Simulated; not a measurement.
# H2Ta, PBE: a self-consistent calculation at fixed positions

Program: an electronic-structure code (development build), plane waves with its own PAW datasets. The cell is a known structure type with other elements put in, then strained and with its atoms displaced. It was generated, and needn't be a real material.

## Input

Lengths are in Å, energies in eV and positions fractional. Keys for the starting density, mixing and convergence are left out.

```yaml
crystal:
  lattice:
    - [0.048727, 2.208227, 2.272691]
    - [2.537145, -0.068645, 2.390063]
    - [2.655291, 2.443744, -0.18679]
  atoms:
    - { symbol: H, position: [0.262622, 0.255836, 0.242577] }
    - { symbol: H, position: [0.733184, 0.763374, 0.757129] }
    - { symbol: Ta, position: [0.968624, 0.038849, 0.983775] }
kpoints:
  mp_grid: { grid: [7, 6, 6], shift: [0.0, 0.0, 0.0] }
magnetization:
  spin_polarized: false
scf:
  occupations: { method: fermi_dirac }
  lower_state_search: "off"
hamiltonian:
  pseudopotentials: { kind: paw }
  xc: pbe
basis:
  ecutwfc: 420
```

## Result

- Free energy: -9963.5499 eV per cell, -3321.1833 eV per atom (its zero depends on the PAW datasets)
- Energy extrapolated to zero smearing: -9963.5261 eV per cell
- Valence electrons: 15
- k-points at the start of the run: 128
- Spin: not polarised

Electrons near each atom are the smooth valence density's integral over a sphere (radii in Å: H 0.66, Ta 1.40). The spheres may overlap, only waves up to 11 Å⁻¹ are summed, and the values aren't ionic charges.

| Atom | Electrons |
|---|---|
| H 1 | 0.69 |
| H 2 | 0.68 |
| Ta 3 | 11.01 |

Long-wave Fourier components of the smooth valence density, as its integral over the cell times exp(-iG·r), in electrons:

| h k l | d, Å | Re | Im |
|---|---|---|---|
| 0 0 1 | 3.038 | 6.65 | 0.68 |
| 0 1 0 | 2.856 | 5.93 | -1.49 |
| 1 1 1 | 2.732 | 5.72 | 0.32 |
| 1 0 0 | 2.660 | 5.22 | 1.08 |
| 0 1 1 | 2.567 | 4.13 | -0.70 |
| 1 1 0 | 2.409 | 3.73 | -0.17 |
| 1 0 1 | 2.342 | 3.34 | 1.36 |
| 0 1 -1 | 1.796 | 3.36 | -0.98 |
| 1 1 2 | 1.789 | 3.43 | 0.39 |
| 1 0 -1 | 1.776 | 3.34 | 0.24 |
| 1 2 1 | 1.738 | 3.15 | -0.54 |
| 1 -1 0 | 1.677 | 2.69 | 1.00 |
| 0 1 2 | 1.586 | 1.88 | -0.08 |
| 2 1 1 | 1.583 | 2.44 | 0.45 |

This state isn't known to be the ground state.
